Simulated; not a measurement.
# RbBiF3, PBEsol with spin-orbit coupling: a self-consistent calculation at fixed positions

Program: an electronic-structure code (development build), plane waves with its own PAW datasets. The cell is a known structure type with other elements put in, at an estimated volume. It was generated, and needn't be a real material.

## Input

Lengths are in Å, energies in eV and positions fractional. Keys for the starting density, mixing and convergence are left out.

```yaml
crystal:
  lattice:
    - [4.54957, 0.0, 0.0]
    - [0.0, 4.54957, 0.0]
    - [0.0, 0.0, 4.54957]
  atoms:
    - { symbol: Rb, position: [0.0, 0.0, 0.0] }
    - { symbol: Bi, position: [0.5, 0.5, 0.5] }
    - { symbol: F, position: [0.0, 0.5, 0.5] }
    - { symbol: F, position: [0.5, 0.0, 0.5] }
    - { symbol: F, position: [0.5, 0.5, 0.0] }
kpoints:
  mp_grid: { grid: [4, 4, 4], shift: [0.5, 0.5, 0.5] }
magnetization:
  noncollinear: true
  spin_orbit: true
scf:
  occupations: { method: gaussian, width: 0.0339 }
hamiltonian:
  pseudopotentials: { kind: paw_fr }
  xc: pbesol
basis:
  ecutwfc: 420
```

## Result

- Free energy: -17903.3964 eV per cell, -3580.6793 eV per atom (its zero depends on the PAW datasets)
- Energy extrapolated to zero smearing: -17903.3964 eV per cell
- Valence electrons: 45
- k-points at the start of the run: 4
- Spin: spinor wavefunctions, with every site's spin moment under 0.01 μB

Electrons near each atom are the smooth valence density's integral over a sphere (radii in Å: Rb 1.40, Bi 1.40, F 0.96). The spheres may overlap, only waves up to 11 Å⁻¹ are summed, and the values aren't ionic charges.

| Atom | Electrons |
|---|---|
| Rb 1 | 7.44 |
| Bi 2 | 12.90 |
| F 3 | 6.69 |
| F 4 | 6.69 |
| F 5 | 6.69 |

Long-wave Fourier components of the smooth valence density, as its integral over the cell times exp(-iG·r), in electrons:

| h k l | d, Å | Re | Im |
|---|---|---|---|
| 0 0 1 | 4.550 | -11.2 | 0.00 |
| 0 1 0 | 4.550 | -11.2 | 0.00 |
| 1 0 0 | 4.550 | -11.2 | 0.00 |
| 0 1 1 | 3.217 | 7.32 | 0.00 |
| 0 1 -1 | 3.217 | 7.32 | 0.00 |
| 1 0 1 | 3.217 | 7.32 | 0.00 |
| 1 0 -1 | 3.217 | 7.32 | 0.00 |
| 1 1 0 | 3.217 | 7.32 | 0.00 |
| 1 -1 0 | 3.217 | 7.32 | 0.00 |
| 1 1 1 | 2.627 | 11.8 | 0.00 |
| 1 1 -1 | 2.627 | 11.8 | 0.00 |
| 1 -1 1 | 2.627 | 11.8 | 0.00 |
| 1 -1 -1 | 2.627 | 11.8 | 0.00 |
| 0 0 2 | 2.275 | 21.7 | 0.00 |

This state isn't known to be the ground state.
